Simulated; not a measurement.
# Hg2Ir2, a composed functional: a self-consistent calculation at fixed positions

Program: an electronic-structure code (development build), plane waves with its own PAW datasets. The cell is a known structure type with other elements put in, then strained and with its atoms displaced. It was generated, and needn't be a real material.

## Input

Lengths are in Å, energies in eV and positions fractional. Keys for the starting density, mixing and convergence are left out.

```yaml
crystal:
  lattice:
    - [4.468407, 0.033934, -0.03167]
    - [0.033934, 4.439245, -0.004473]
    - [-0.02936, -0.004147, 4.096368]
  atoms:
    - { symbol: Hg, position: [0.997512, 0.503841, 0.49407] }
    - { symbol: Hg, position: [0.489361, 0.001237, 0.506661] }
    - { symbol: Ir, position: [0.501609, 0.485443, 0.984126] }
    - { symbol: Ir, position: [0.011033, 0.994841, 0.997107] }
kpoints:
  mp_grid: { grid: [4, 4, 5], shift: [0.5, 0.5, 0.0] }
magnetization:
  spin_polarized: false
scf:
  occupations: { method: methfessel_paxton, width: 0.2383 }
  lower_state_search: "off"
hamiltonian:
  pseudopotentials: { kind: paw }
  xc: { exchange: rpw86, correlation: pbe }
basis:
  ecutwfc: 420
```

## Result

- Free energy: -51810.5941 eV per cell, -12952.6485 eV per atom (its zero depends on the PAW datasets)
- Energy extrapolated to zero smearing: -51810.5946 eV per cell
- Valence electrons: 74
- k-points at the start of the run: 40
- Spin: not polarised

Electrons near each atom are the smooth valence density's integral over a sphere (radii in Å: Hg 1.40, Ir 1.40). The spheres may overlap, only waves up to 11 Å⁻¹ are summed, and the values aren't ionic charges.

| Atom | Electrons |
|---|---|
| Hg 1 | 18.54 |
| Hg 2 | 18.55 |
| Ir 3 | 15.57 |
| Ir 4 | 15.57 |

Long-wave Fourier components of the smooth valence density, as its integral over the cell times exp(-iG·r), in electrons:

| h k l | d, Å | Re | Im |
|---|---|---|---|
| 1 0 0 | 4.468 | 0.00 | -1.59 |
| 0 1 0 | 4.439 | 0.05 | -0.52 |
| 0 0 1 | 4.096 | -5.41 | 1.55 |
| 1 1 0 | 3.173 | -5.17 | -0.19 |
| 1 -1 0 | 3.125 | -5.20 | -3.58 |
| 1 0 -1 | 3.041 | -0.05 | 1.86 |
| 0 1 -1 | 3.013 | -0.02 | -0.97 |
| 0 1 1 | 3.007 | 0.18 | -0.61 |
| 1 0 1 | 2.998 | 0.04 | -1.75 |
| 1 1 -1 | 2.522 | 37.2 | -0.02 |
| 1 -1 -1 | 2.495 | 36.6 | -1.33 |
| 1 1 1 | 2.495 | 36.7 | 1.78 |
| 1 -1 1 | 2.474 | 36.4 | 0.46 |
| 2 0 0 | 2.234 | 31.9 | 0.40 |

This state isn't known to be the ground state.
